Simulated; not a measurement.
# Ga14Cs2, PBE: a self-consistent calculation at fixed positions

Program: an electronic-structure code (development build), plane waves with its own PAW datasets. The cell is strained, with displaced atoms. It was generated, and needn't be a real material.

## Input

Lengths are in Å, energies in eV and positions fractional. Keys for the starting density, mixing and convergence are left out.

```yaml
crystal:
  lattice:
    - [6.507238, 0.09494, -0.056715]
    - [-3.171399, 5.59248, 0.040619]
    - [-3.309157, 1.853221, 9.578903]
  atoms:
    - { symbol: Ga, position: [0.446479, 0.564208, 0.369761] }
    - { symbol: Ga, position: [0.552371, 0.489798, 0.643448] }
    - { symbol: Ga, position: [0.192252, 0.759788, 0.217374] }
    - { symbol: Ga, position: [0.207651, 0.195963, 0.242702] }
    - { symbol: Ga, position: [0.807477, 0.742822, 0.227195] }
    - { symbol: Ga, position: [0.82497, 0.269266, 0.767638] }
    - { symbol: Ga, position: [0.187212, 0.189815, 0.759537] }
    - { symbol: Ga, position: [0.832023, 0.788777, 0.79265] }
    - { symbol: Ga, position: [0.816294, 0.199951, 0.052723] }
    - { symbol: Ga, position: [0.825723, 0.560832, 0.081651] }
    - { symbol: Ga, position: [0.414031, 0.23556, 0.019072] }
    - { symbol: Ga, position: [0.226198, 0.827024, 0.969907] }
    - { symbol: Ga, position: [0.561555, 0.844672, 0.937002] }
    - { symbol: Ga, position: [0.196904, 0.391484, 0.98186] }
    - { symbol: Cs, position: [0.796891, 0.173659, 0.412312] }
    - { symbol: Cs, position: [0.211027, 0.826856, 0.590592] }
kpoints:
  mp_grid: { grid: [3, 3, 2], shift: [0.5, 0.5, 0.0] }
magnetization:
  spin_polarized: false
scf:
  occupations: { method: fermi_dirac }
  lower_state_search: "off"
hamiltonian:
  pseudopotentials: { kind: paw }
  xc: pbe
basis:
  ecutwfc: 420
```

## Result

- Free energy: -64301.5788 eV per cell, -4018.8487 eV per atom (its zero depends on the PAW datasets)
- Energy extrapolated to zero smearing: -64301.5238 eV per cell
- Valence electrons: 200
- k-points at the start of the run: 10
- Spin: not polarised

Electrons near each atom are the smooth valence density's integral over a sphere (radii in Å: Ga 1.40, Cs 1.40). The spheres may overlap, only waves up to 11 Å⁻¹ are summed, and the values aren't ionic charges.

| Atom | Electrons |
|---|---|
| Ga 1 | 12.01 |
| Ga 2 | 12.05 |
| Ga 3 | 12.28 |
| Ga 4 | 11.99 |
| Ga 5 | 12.13 |
| Ga 6 | 11.96 |
| Ga 7 | 12.10 |
| Ga 8 | 12.04 |
| Ga 9 | 12.25 |
| Ga 10 | 12.45 |
| Ga 11 | 12.62 |
| Ga 12 | 12.39 |
| Ga 13 | 12.15 |
| Ga 14 | 12.63 |
| Cs 15 | 6.70 |
| Cs 16 | 6.71 |

Long-wave Fourier components of the smooth valence density, as its integral over the cell times exp(-iG·r), in electrons:

| h k l | d, Å | Re | Im |
|---|---|---|---|
| 0 0 1 | 9.545 | 51.6 | -2.44 |
| 1 0 0 | 5.583 | 2.89 | -4.67 |
| 0 1 0 | 5.527 | -9.82 | -0.67 |
| 1 -1 -1 | 5.480 | -7.72 | -5.53 |
| 1 0 -1 | 5.325 | 20.1 | 0.30 |
| 0 1 1 | 5.255 | 21.4 | 2.27 |
| 1 -1 0 | 5.156 | 20.9 | -4.29 |
| 0 0 2 | 4.773 | -7.60 | -3.38 |
| 1 0 1 | 4.435 | -0.36 | -5.36 |
| 1 -1 -2 | 4.431 | -0.83 | 6.65 |
| 0 1 -1 | 4.419 | -5.23 | -10.4 |
| 1 0 -2 | 4.069 | -30.4 | 1.32 |
| 0 1 2 | 4.027 | -10.4 | 5.09 |
| 1 -1 1 | 3.957 | -20.0 | -0.92 |

This state isn't known to be the ground state.
